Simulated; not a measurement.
# Re2CuSbO2, r2SCAN with spin-orbit coupling: a self-consistent calculation at fixed positions

Program: an electronic-structure code (development build), plane waves with its own PAW datasets. The cell is a known structure type with other elements put in, then strained and with its atoms displaced. It was generated, and needn't be a real material.

## Input

Lengths are in Å, energies in eV and positions fractional. Keys for the starting density, mixing and convergence are left out.

```yaml
crystal:
  lattice:
    - [3.741647, -0.038751, 0.068662]
    - [-1.904383, 3.111437, -0.0066]
    - [-1.724738, 1.123406, 8.226724]
  atoms:
    - { symbol: Re, position: [0.753874, 0.241713, 0.245748], spin: 2, spin_axis: [-0.20338, 0.13247, 0.9701] }
    - { symbol: Re, position: [0.227153, 0.762674, 0.749658], spin: 2, spin_axis: [-0.20338, 0.13247, 0.9701] }
    - { symbol: Cu, position: [0.530092, 0.508181, 0.506716], spin: 1, spin_axis: [-0.20338, 0.13247, 0.9701] }
    - { symbol: Sb, position: [0.030651, 0.998387, 0.990423] }
    - { symbol: O, position: [0.445146, 0.580841, 0.299107] }
    - { symbol: O, position: [0.553102, 0.457808, 0.688423] }
kpoints:
  mp_grid: { grid: [6, 6, 3], shift: [0.5, 0.5, 0.0] }
magnetization:
  noncollinear: true
  spin_orbit: true
scf:
  occupations: { method: fermi_dirac }
hamiltonian:
  pseudopotentials: { kind: paw_fr }
  xc: r2scan
basis:
  ecutwfc: 500
```

## Result

- Free energy: -35958.7482 eV per cell, -5993.1247 eV per atom (its zero depends on the PAW datasets)
- Energy extrapolated to zero smearing: -35958.6832 eV per cell
- Valence electrons: 76
- k-points at the start of the run: 108
- Spin: spinor wavefunctions, with every site's spin moment under 0.01 μB

Electrons near each atom are the smooth valence density's integral over a sphere (radii in Å: Re 1.40, Cu 1.40, Sb 1.40, O 0.95). The spheres may overlap, only waves up to 11 Å⁻¹ are summed, and the values aren't ionic charges.

| Atom | Electrons |
|---|---|
| Re 1 | 13.44 |
| Re 2 | 13.44 |
| Cu 3 | 20.72 |
| Sb 4 | 13.15 |
| O 5 | 5.81 |
| O 6 | 6.05 |

Long-wave Fourier components of the smooth valence density, as its integral over the cell times exp(-iG·r), in electrons:

| h k l | d, Å | Re | Im |
|---|---|---|---|
| 0 0 1 | 8.246 | -7.98 | 1.45 |
| 0 0 2 | 4.123 | -1.69 | -1.26 |
| 1 -1 -1 | 3.194 | -16.7 | -1.86 |
| 1 0 0 | 3.160 | -12.6 | 1.03 |
| 1 -1 0 | 3.143 | 13.2 | -4.31 |
| 0 1 0 | 3.060 | -12.7 | 1.81 |
| 1 0 -1 | 3.040 | 12.0 | -5.37 |
| 0 1 1 | 3.012 | 12.6 | -1.22 |
| 1 0 1 | 2.869 | 37.9 | -3.20 |
| 1 -1 -2 | 2.837 | 36.0 | -2.79 |
| 0 0 3 | 2.749 | 0.56 | 4.02 |
| 0 1 -1 | 2.745 | 36.6 | -0.90 |
| 1 -1 1 | 2.734 | -0.58 | 2.01 |
| 0 1 2 | 2.644 | -3.27 | 2.72 |

This state isn't known to be the ground state.
